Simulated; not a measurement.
# Cu2Bi4O8, r2SCAN: a self-consistent calculation at fixed positions

Program: an electronic-structure code (development build), plane waves with its own PAW datasets. The cell is a slab in vacuum. It was generated, and needn't be a real material.

## Input

Lengths are in Å, energies in eV and positions fractional. Keys for the starting density, mixing and convergence are left out.

```yaml
crystal:
  lattice:
    - [6.513669, 0.0, 0.0]
    - [-1.175072, -6.426415, 0.0]
    - [0.0, 0.0, 16.630722]
  atoms:
    - { symbol: Cu, position: [0.892843, 0.136965, 0.117085] }
    - { symbol: Cu, position: [0.731072, 0.266072, 0.256658] }
    - { symbol: Bi, position: [0.312332, 0.042422, 0.152644] }
    - { symbol: Bi, position: [0.720767, 0.601078, 0.111104] }
    - { symbol: Bi, position: [0.214311, 0.43264, 0.250982] }
    - { symbol: Bi, position: [0.148664, 0.523478, 0.019243] }
    - { symbol: O, position: [0.293707, 0.91052, 0.018346] }
    - { symbol: O, position: [0.588176, 0.997483, 0.278791] }
    - { symbol: O, position: [0.499741, 0.317962, 0.194614] }
    - { symbol: O, position: [0.866628, 0.555394, 0.223507] }
    - { symbol: O, position: [0.14465, 0.234989, 0.143985] }
    - { symbol: O, position: [0.92587, 0.874197, 0.166003] }
    - { symbol: O, position: [0.604011, 0.974927, 0.093406] }
    - { symbol: O, position: [0.82641, 0.36288, 0.049883] }
kpoints:
  mp_grid: { grid: [3, 3, 1], shift: [0.0, 0.5, 0.0] }
magnetization:
  spin_polarized: false
scf:
  occupations: { method: gaussian, width: 0.0536 }
  lower_state_search: "off"
hamiltonian:
  pseudopotentials: { kind: paw }
  xc: r2scan
basis:
  ecutwfc: 500
```

## Result

- Free energy: -67435.1462 eV per cell, -4816.7962 eV per atom (its zero depends on the PAW datasets)
- Energy extrapolated to zero smearing: -67435.1410 eV per cell
- Valence electrons: 146
- k-points at the start of the run: 5
- Spin: not polarised

Electrons near each atom are the smooth valence density's integral over a sphere (radii in Å: Cu 1.40, Bi 1.40, O 0.95). The spheres may overlap, only waves up to 11 Å⁻¹ are summed, and the values aren't ionic charges.

| Atom | Electrons |
|---|---|
| Cu 1 | 19.51 |
| Cu 2 | 18.87 |
| Bi 3 | 13.21 |
| Bi 4 | 12.79 |
| Bi 5 | 12.62 |
| Bi 6 | 12.60 |
| O 7 | 5.37 |
| O 8 | 5.42 |
| O 9 | 5.72 |
| O 10 | 5.57 |
| O 11 | 6.01 |
| O 12 | 5.54 |
| O 13 | 5.50 |
| O 14 | 5.67 |

Long-wave Fourier components of the smooth valence density, as its integral over the cell times exp(-iG·r), in electrons:

| h k l | d, Å | Re | Im |
|---|---|---|---|
| 0 0 1 | 16.631 | 72.2 | -102 |
| 0 0 2 | 8.315 | -26.0 | -69.8 |
| 0 1 0 | 6.426 | -2.24 | -35.0 |
| 1 0 0 | 6.407 | 13.1 | 15.5 |
| 0 1 1 | 5.994 | -31.6 | -8.01 |
| 0 1 -1 | 5.994 | 34.6 | -5.44 |
| 1 0 1 | 5.979 | 33.1 | -3.11 |
| 1 0 -1 | 5.979 | -4.39 | 5.52 |
| 0 0 3 | 5.544 | -21.8 | -4.09 |
| 0 1 2 | 5.085 | -12.4 | 12.8 |
| 0 1 -2 | 5.085 | 12.6 | 37.5 |
| 1 0 2 | 5.075 | 20.3 | -27.6 |
| 1 0 -2 | 5.075 | -1.86 | -1.95 |
| 1 -1 0 | 5.010 | -22.9 | 6.55 |

This state isn't known to be the ground state.
